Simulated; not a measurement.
# Cs2Zn8As6, PBE: a self-consistent calculation at fixed positions

Program: an electronic-structure code (development build), plane waves with its own PAW datasets. The cell is strained, with displaced atoms. It was generated, and needn't be a real material.

## Input

Lengths are in Å, energies in eV and positions fractional. Keys for the starting density, mixing and convergence are left out.

```yaml
crystal:
  lattice:
    - [8.334236, 0.001137, 0.023804]
    - [0.000569, 4.19525, 0.007177]
    - [0.030108, 0.018156, 10.489287]
  atoms:
    - { symbol: Cs, position: [0.001211, 0.990591, 0.488917] }
    - { symbol: Cs, position: [0.514978, 0.044448, 0.488006] }
    - { symbol: Zn, position: [0.98493, 0.512709, 0.149216] }
    - { symbol: Zn, position: [0.491743, 0.511609, 0.16488] }
    - { symbol: Zn, position: [0.241495, 0.003772, 0.161382] }
    - { symbol: Zn, position: [0.73931, 0.996385, 0.16344] }
    - { symbol: Zn, position: [0.999889, 0.494029, 0.846566] }
    - { symbol: Zn, position: [0.486391, 0.467957, 0.840294] }
    - { symbol: Zn, position: [0.256399, 0.004579, 0.847803] }
    - { symbol: Zn, position: [0.748101, 0.995582, 0.837609] }
    - { symbol: As, position: [0.232455, 0.471106, 0.282274] }
    - { symbol: As, position: [0.744665, 0.515824, 0.283773] }
    - { symbol: As, position: [0.249345, 0.501598, 0.704128] }
    - { symbol: As, position: [0.757045, 0.49865, 0.714854] }
    - { symbol: As, position: [0.9984, 0.997225, 0.007836] }
    - { symbol: As, position: [0.502613, 0.988268, 0.001845] }
kpoints:
  mp_grid: { grid: [2, 4, 2], shift: [0.5, 0.0, 0.0] }
magnetization:
  spin_polarized: false
scf:
  occupations: { method: fermi_dirac }
  lower_state_search: "off"
hamiltonian:
  pseudopotentials: { kind: paw }
  xc: pbe
basis:
  ecutwfc: 420
```

## Result

- Free energy: -67034.9628 eV per cell, -4189.6852 eV per atom (its zero depends on the PAW datasets)
- Energy extrapolated to zero smearing: -67034.9494 eV per cell
- Valence electrons: 204
- k-points at the start of the run: 8
- Spin: not polarised

Electrons near each atom are the smooth valence density's integral over a sphere (radii in Å: Cs 1.40, Zn 1.40, As 1.40). The spheres may overlap, only waves up to 11 Å⁻¹ are summed, and the values aren't ionic charges.

| Atom | Electrons |
|---|---|
| Cs 1 | 6.72 |
| Cs 2 | 6.70 |
| Zn 3 | 11.39 |
| Zn 4 | 11.29 |
| Zn 5 | 11.35 |
| Zn 6 | 11.34 |
| Zn 7 | 11.27 |
| Zn 8 | 11.25 |
| Zn 9 | 11.23 |
| Zn 10 | 11.28 |
| As 11 | 14.25 |
| As 12 | 14.28 |
| As 13 | 14.15 |
| As 14 | 14.21 |
| As 15 | 14.24 |
| As 16 | 14.21 |

Long-wave Fourier components of the smooth valence density, as its integral over the cell times exp(-iG·r), in electrons:

| h k l | d, Å | Re | Im |
|---|---|---|---|
| 0 0 1 | 10.489 | 49.9 | -2.78 |
| 1 0 0 | 8.334 | 1.07 | 0.61 |
| 1 0 1 | 6.543 | 1.11 | -1.14 |
| 1 0 -1 | 6.507 | -0.21 | 0.42 |
| 0 0 2 | 5.245 | -42.7 | -1.34 |
| 1 0 2 | 4.450 | 1.19 | -2.71 |
| 1 0 -2 | 4.427 | 1.51 | 0.60 |
| 0 1 0 | 4.195 | -14.3 | -1.79 |
| 2 0 0 | 4.167 | -14.5 | -0.91 |
| 0 1 1 | 3.900 | 26.8 | 0.27 |
| 0 1 -1 | 3.891 | 22.6 | 3.27 |
| 2 0 1 | 3.880 | 19.8 | 1.76 |
| 2 0 -1 | 3.865 | 31.2 | 3.81 |
| 1 1 0 | 3.748 | -6.07 | 2.90 |

This state isn't known to be the ground state.
